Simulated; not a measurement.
# Cl8Ag2Au3, a composed functional: a self-consistent calculation at fixed positions

Program: an electronic-structure code (development build), plane waves with its own PAW datasets. The cell is a crystal's, with a point defect. It was generated, and needn't be a real material.

## Input

Lengths are in Å, energies in eV and positions fractional. Keys for the starting density, mixing and convergence are left out.

```yaml
crystal:
  lattice:
    - [-0.000609, 4.29269, 0.000253]
    - [3.219461, -2.146462, 5.764549]
    - [10.622739, 2.144499, -5.761596]
  atoms:
    - { symbol: Cl, position: [0.24986, 0.108889, 0.156595] }
    - { symbol: Cl, position: [0.828276, 0.371084, 0.339087] }
    - { symbol: Cl, position: [0.7428, 0.899379, 0.824889] }
    - { symbol: Cl, position: [0.16025, 0.60647, 0.651874] }
    - { symbol: Cl, position: [0.12825, 0.334525, 0.913954] }
    - { symbol: Cl, position: [0.261278, 0.18886, 0.608794] }
    - { symbol: Cl, position: [0.768309, 0.729431, 0.066421] }
    - { symbol: Cl, position: [0.667514, 0.83719, 0.407064] }
    - { symbol: Ag, position: [0.723837, 0.223583, 0.72064] }
    - { symbol: Ag, position: [0.314275, 0.775989, 0.246704] }
    - { symbol: Au, position: [0.861598, 0.960845, 0.977181] }
    - { symbol: Au, position: [0.458585, 0.518443, 0.523884] }
    - { symbol: Au, position: [0.136016, 0.12599, 0.354269] }
kpoints:
  mp_grid: { grid: [5, 3, 2], shift: [0.5, 0.5, 0.5] }
magnetization:
  spin_polarized: false
scf:
  occupations: { method: fermi_dirac }
  lower_state_search: "off"
hamiltonian:
  pseudopotentials: { kind: paw }
  xc: { exchange: r2scan, correlation: pbe }
basis:
  ecutwfc: 500
```

## Result

- Free energy: -63360.4362 eV per cell, -4873.8797 eV per atom (its zero depends on the PAW datasets)
- Energy extrapolated to zero smearing: -63360.3485 eV per cell
- Valence electrons: 151
- k-points at the start of the run: 15
- Spin: not polarised

Electrons near each atom are the smooth valence density's integral over a sphere (radii in Å: Cl 1.28, Ag 1.40, Au 1.40). The spheres may overlap, only waves up to 11 Å⁻¹ are summed, and the values aren't ionic charges.

| Atom | Electrons |
|---|---|
| Cl 1 | 6.24 |
| Cl 2 | 6.20 |
| Cl 3 | 6.58 |
| Cl 4 | 6.53 |
| Cl 5 | 6.15 |
| Cl 6 | 6.28 |
| Cl 7 | 6.96 |
| Cl 8 | 6.29 |
| Ag 9 | 17.88 |
| Ag 10 | 17.81 |
| Au 11 | 18.64 |
| Au 12 | 18.01 |
| Au 13 | 17.79 |

Long-wave Fourier components of the smooth valence density, as its integral over the cell times exp(-iG·r), in electrons:

| h k l | d, Å | Re | Im |
|---|---|---|---|
| 0 0 1 | 12.084 | -13.7 | -8.01 |
| 0 1 0 | 6.602 | 19.3 | -6.74 |
| 0 0 2 | 6.042 | -5.31 | 8.59 |
| 0 1 1 | 5.824 | 47.2 | 2.27 |
| 0 1 -1 | 5.764 | 5.07 | 23.9 |
| 0 1 2 | 4.485 | -4.57 | 25.6 |
| 0 1 -2 | 4.430 | -14.2 | -7.61 |
| 1 -1 0 | 4.028 | 18.5 | 22.2 |
| 0 0 3 | 4.028 | 24.4 | 7.80 |
| 1 0 1 | 4.028 | -10.1 | 16.9 |
| 1 0 0 | 4.023 | 2.25 | -1.95 |
| 1 -1 1 | 4.023 | -7.29 | -3.36 |
| 1 -1 -1 | 3.648 | 6.66 | 11.1 |
| 1 0 2 | 3.647 | -5.20 | 25.9 |

This state isn't known to be the ground state.
